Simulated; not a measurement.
# Pd4Sb12, PBE: a self-consistent calculation at fixed positions

Program: an electronic-structure code (development build), plane waves with its own PAW datasets. The cell is a known structure type with other elements put in, at an estimated volume. It was generated, and needn't be a real material.

## Input

Lengths are in Å, energies in eV and positions fractional. Keys for the starting density, mixing and convergence are left out.

```yaml
crystal:
  lattice:
    - [-4.707289, 4.707289, 4.707289]
    - [4.707289, -4.707289, 4.707289]
    - [4.707289, 4.707289, -4.707289]
  atoms:
    - { symbol: Pd, position: [0.5, 0.5, 0.5] }
    - { symbol: Pd, position: [0.0, 0.0, 0.5] }
    - { symbol: Pd, position: [0.5, 0.0, 0.0] }
    - { symbol: Pd, position: [0.0, 0.5, 0.0] }
    - { symbol: Sb, position: [0.4937, 0.1517, 0.342] }
    - { symbol: Sb, position: [0.8097, 0.1517, 0.658] }
    - { symbol: Sb, position: [0.5063, 0.8483, 0.658] }
    - { symbol: Sb, position: [0.1903, 0.8483, 0.342] }
    - { symbol: Sb, position: [0.342, 0.4937, 0.1517] }
    - { symbol: Sb, position: [0.658, 0.8097, 0.1517] }
    - { symbol: Sb, position: [0.658, 0.5063, 0.8483] }
    - { symbol: Sb, position: [0.342, 0.1903, 0.8483] }
    - { symbol: Sb, position: [0.1517, 0.342, 0.4937] }
    - { symbol: Sb, position: [0.1517, 0.658, 0.8097] }
    - { symbol: Sb, position: [0.8483, 0.658, 0.5063] }
    - { symbol: Sb, position: [0.8483, 0.342, 0.1903] }
kpoints:
  mp_grid: { grid: [3, 3, 3], shift: [0.0, 0.0, 0.0] }
magnetization:
  spin_polarized: false
scf:
  occupations: { method: fermi_dirac }
  lower_state_search: "off"
hamiltonian:
  pseudopotentials: { kind: paw }
  xc: pbe
basis:
  ecutwfc: 420
```

## Result

- Free energy: -105708.9614 eV per cell, -6606.8101 eV per atom (its zero depends on the PAW datasets)
- Energy extrapolated to zero smearing: -105708.8217 eV per cell
- Valence electrons: 252
- k-points at the start of the run: 4
- Spin: not polarised

Electrons near each atom are the smooth valence density's integral over a sphere (radii in Å: Pd 1.40, Sb 1.40). The spheres may overlap, only waves up to 11 Å⁻¹ are summed, and the values aren't ionic charges.

| Atom | Electrons |
|---|---|
| Pd 1 | 17.51 |
| Pd 2 | 17.51 |
| Pd 3 | 17.51 |
| Pd 4 | 17.51 |
| Sb 5 | 13.10 |
| Sb 6 | 13.10 |
| Sb 7 | 13.10 |
| Sb 8 | 13.10 |
| Sb 9 | 13.10 |
| Sb 10 | 13.10 |
| Sb 11 | 13.10 |
| Sb 12 | 13.10 |
| Sb 13 | 13.10 |
| Sb 14 | 13.10 |
| Sb 15 | 13.10 |
| Sb 16 | 13.10 |

Long-wave Fourier components of the smooth valence density, as its integral over the cell times exp(-iG·r), in electrons:

| h k l | d, Å | Re | Im |
|---|---|---|---|
| 0 0 1 | 6.657 | -15.0 | 0.00 |
| 0 1 0 | 6.657 | -15.0 | 0.00 |
| 0 1 -1 | 6.657 | -15.0 | 0.00 |
| 1 0 0 | 6.657 | -15.0 | 0.00 |
| 1 0 -1 | 6.657 | -15.0 | 0.00 |
| 1 -1 0 | 6.657 | -15.0 | 0.00 |
| 1 1 -1 | 4.707 | -47.2 | 0.00 |
| 1 -1 1 | 4.707 | -47.2 | 0.00 |
| 1 -1 -1 | 4.707 | -47.2 | 0.00 |
| 0 1 1 | 3.844 | -15.6 | 0.00 |
| 0 1 -2 | 3.844 | -15.6 | 0.00 |
| 0 2 -1 | 3.844 | -15.6 | 0.00 |
| 1 0 1 | 3.844 | -15.6 | 0.00 |
| 1 0 -2 | 3.844 | -15.6 | 0.00 |

This state isn't known to be the ground state.
